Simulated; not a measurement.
# Tm2S4Li2, PBE +U: a self-consistent calculation at fixed positions

Program: an electronic-structure code (development build), plane waves with its own PAW datasets. The cell is a known structure type with other elements put in, at an estimated volume. It was generated, and needn't be a real material.

## Input

Lengths are in Å, energies in eV and positions fractional. Keys for the starting density, mixing and convergence are left out.

```yaml
crystal:
  lattice:
    - [1.79909857, 3.11612754, 0.0]
    - [-1.79909857, 3.11612754, 0.0]
    - [0.0, 0.0, 12.87382541]
  atoms:
    - { symbol: Tm, position: [0.0, 0.0, 0.0], spin: 2.0 }
    - { symbol: Tm, position: [0.0, 0.0, 0.5], spin: -2.0 }
    - { symbol: S, position: [0.33333, 0.33334, 0.119] }
    - { symbol: S, position: [0.33333, 0.33334, 0.619] }
    - { symbol: S, position: [0.66667, 0.66666, 0.381] }
    - { symbol: S, position: [0.66667, 0.66666, 0.881] }
    - { symbol: Li, position: [0.0, 0.0, 0.25] }
    - { symbol: Li, position: [0.0, 0.0, 0.75] }
kpoints:
  mp_grid: { grid: [6, 6, 2], shift: [0.0, 0.0, 0.0] }
magnetization:
  spin_polarized: true
scf:
  occupations: { method: methfessel_paxton, width: 0.0135 }
hamiltonian:
  pseudopotentials: { kind: paw }
  xc: pbe
  hubbard:
    projectors: all-electron-ortho-atomic
    sites: [{ species: Tm, l: f, u_eff: 3.06 }]
basis:
  ecutwfc: 420
```

## Result

- Free energy: -29852.2003 eV per cell, -3731.5250 eV per atom (its zero depends on the PAW datasets)
- Energy extrapolated to zero smearing: -29852.2003 eV per cell
- Valence electrons: 76
- k-points at the start of the run: 40 (the crystal's symmetry wasn't imposed)
- Spin: collinear
- Total spin moment of the cell: about 0.0 μB

Electrons near each atom are the smooth valence density's integral over a sphere (radii in Å: Tm 1.40, S 1.32, Li 1.40). The spheres may overlap, only waves up to 11 Å⁻¹ are summed, and the values aren't ionic charges. The spin moments are the program's own, from other spheres that don't overlap.

| Atom | Electrons | Spin moment, μB |
|---|---|---|
| Tm 1 | 21.03 | 1.88 |
| Tm 2 | 21.03 | -1.88 |
| S 3 | 5.52 | 0.03 |
| S 4 | 5.52 | -0.03 |
| S 5 | 5.52 | -0.03 |
| S 6 | 5.52 | 0.03 |
| Li 7 | 2.66 | 0.00 |
| Li 8 | 2.66 | 0.00 |

Long-wave Fourier components of the smooth valence density, as the integral over the cell of the density times exp(-iG·r), in electrons:

| h k l | d, Å | Re | Im |
|---|---|---|---|
| 0 0 2 | 6.437 | 37.8 | 0.00 |
| 0 0 4 | 3.219 | 24.3 | 0.00 |
| 0 1 0 | 3.116 | 29.9 | 0.00 |
| 1 0 0 | 3.116 | 30.0 | 0.00 |
| 1 1 0 | 3.116 | 29.9 | 0.00 |
| 0 1 2 | 2.805 | 17.9 | 0.00 |
| 0 1 -2 | 2.805 | 34.3 | 0.00 |
| 1 0 2 | 2.805 | 17.9 | 0.00 |
| 1 0 -2 | 2.805 | 34.3 | 0.00 |
| 1 1 2 | 2.805 | 34.3 | 0.00 |
| 1 1 -2 | 2.805 | 17.9 | 0.00 |
| 0 1 4 | 2.239 | 30.2 | 0.00 |
| 0 1 -4 | 2.239 | 32.0 | 0.00 |
| 1 0 4 | 2.239 | 30.2 | 0.00 |

This state isn't known to be the ground state. An open f shell has many self-consistent states, and a run often ends in a higher one.
